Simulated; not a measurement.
# O12Ti4Hg4, PBE: a self-consistent calculation at fixed positions

Program: an electronic-structure code (development build), plane waves with its own PAW datasets. The cell matches entry 1528887 of the Crystallography Open Database, at 0.962 times its volume per atom.

## Input

Lengths are in Å, energies in eV and positions fractional. Keys for the starting density, mixing and convergence are left out.

```yaml
crystal:
  lattice:
    - [2.65487659, 1.53279002, 4.47704179]
    - [-5.30975318, 3.06558004, 8.95408358]
    - [0.0, -3.06558991, 4.47704179]
  atoms:
    - { symbol: O, position: [0.665, 0.4175, 0.25] }
    - { symbol: O, position: [0.665, 0.9175, 0.25] }
    - { symbol: O, position: [0.25, 0.3325, 0.835] }
    - { symbol: O, position: [0.25, 0.8325, 0.835] }
    - { symbol: O, position: [0.835, 0.125, 0.665] }
    - { symbol: O, position: [0.835, 0.625, 0.665] }
    - { symbol: O, position: [0.75, 0.1675, 0.165] }
    - { symbol: O, position: [0.75, 0.6675, 0.165] }
    - { symbol: O, position: [0.335, 0.0825, 0.75] }
    - { symbol: O, position: [0.335, 0.5825, 0.75] }
    - { symbol: O, position: [0.165, 0.375, 0.335] }
    - { symbol: O, position: [0.165, 0.875, 0.335] }
    - { symbol: Ti, position: [0.0, 0.0, 0.0] }
    - { symbol: Ti, position: [0.0, 0.5, 0.0] }
    - { symbol: Ti, position: [0.5, 0.25, 0.5] }
    - { symbol: Ti, position: [0.5, 0.75, 0.5] }
    - { symbol: Hg, position: [0.25, 0.125, 0.25] }
    - { symbol: Hg, position: [0.25, 0.625, 0.25] }
    - { symbol: Hg, position: [0.75, 0.375, 0.75] }
    - { symbol: Hg, position: [0.75, 0.875, 0.75] }
kpoints:
  mp_grid: { grid: [4, 2, 4], shift: [0.5, 0.5, 0.5] }
magnetization:
  spin_polarized: false
scf:
  occupations: { method: gaussian, width: 0.2418 }
hamiltonian:
  pseudopotentials: { kind: paw }
  xc: pbe
basis:
  ecutwfc: 420
```

## Result

- Free energy: -72068.0819 eV per cell, -3603.4041 eV per atom (its zero depends on the PAW datasets)
- Energy extrapolated to zero smearing: -72068.0819 eV per cell
- Valence electrons: 200
- k-points at the start of the run: 10
- Spin: not polarised

Electrons near each atom are the smooth valence density's integral over a sphere (radii in Å: O 0.95, Ti 1.40, Hg 1.40). The spheres may overlap, only waves up to 11 Å⁻¹ are summed, and the values aren't ionic charges.

| Atom | Electrons |
|---|---|
| O 1 | 5.72 |
| O 2 | 5.72 |
| O 3 | 5.72 |
| O 4 | 5.72 |
| O 5 | 5.72 |
| O 6 | 5.72 |
| O 7 | 5.72 |
| O 8 | 5.72 |
| O 9 | 5.72 |
| O 10 | 5.72 |
| O 11 | 5.72 |
| O 12 | 5.72 |
| Ti 13 | 12.04 |
| Ti 14 | 12.04 |
| Ti 15 | 12.04 |
| Ti 16 | 12.04 |
| Hg 17 | 18.56 |
| Hg 18 | 18.56 |
| Hg 19 | 18.56 |
| Hg 20 | 18.56 |

Long-wave Fourier components of the smooth valence density, as its integral over the cell times exp(-iG·r), in electrons:

| h k l | d, Å | Re | Im |
|---|---|---|---|
| 1 0 1 | 3.794 | -10.5 | 0.00 |
| 1 2 0 | 3.794 | -10.5 | 0.00 |
| 0 2 1 | 3.794 | -10.5 | 0.00 |
| 2 2 1 | 2.712 | 59.8 | 0.00 |
| 1 2 2 | 2.712 | 59.8 | 0.00 |
| 1 4 1 | 2.712 | 59.8 | 0.00 |
| 0 2 -1 | 2.655 | 50.4 | 0.00 |
| 1 -2 0 | 2.655 | 50.4 | 0.00 |
| 1 0 -1 | 2.655 | 50.4 | 0.00 |
| 2 0 1 | 2.284 | -27.0 | 0.00 |
| 1 0 2 | 2.284 | 27.0 | 0.00 |
| 2 2 0 | 2.284 | 27.0 | 0.00 |
| 0 2 2 | 2.284 | -27.0 | 0.00 |
| 1 4 0 | 2.284 | -27.0 | 0.00 |

This state isn't known to be the ground state.
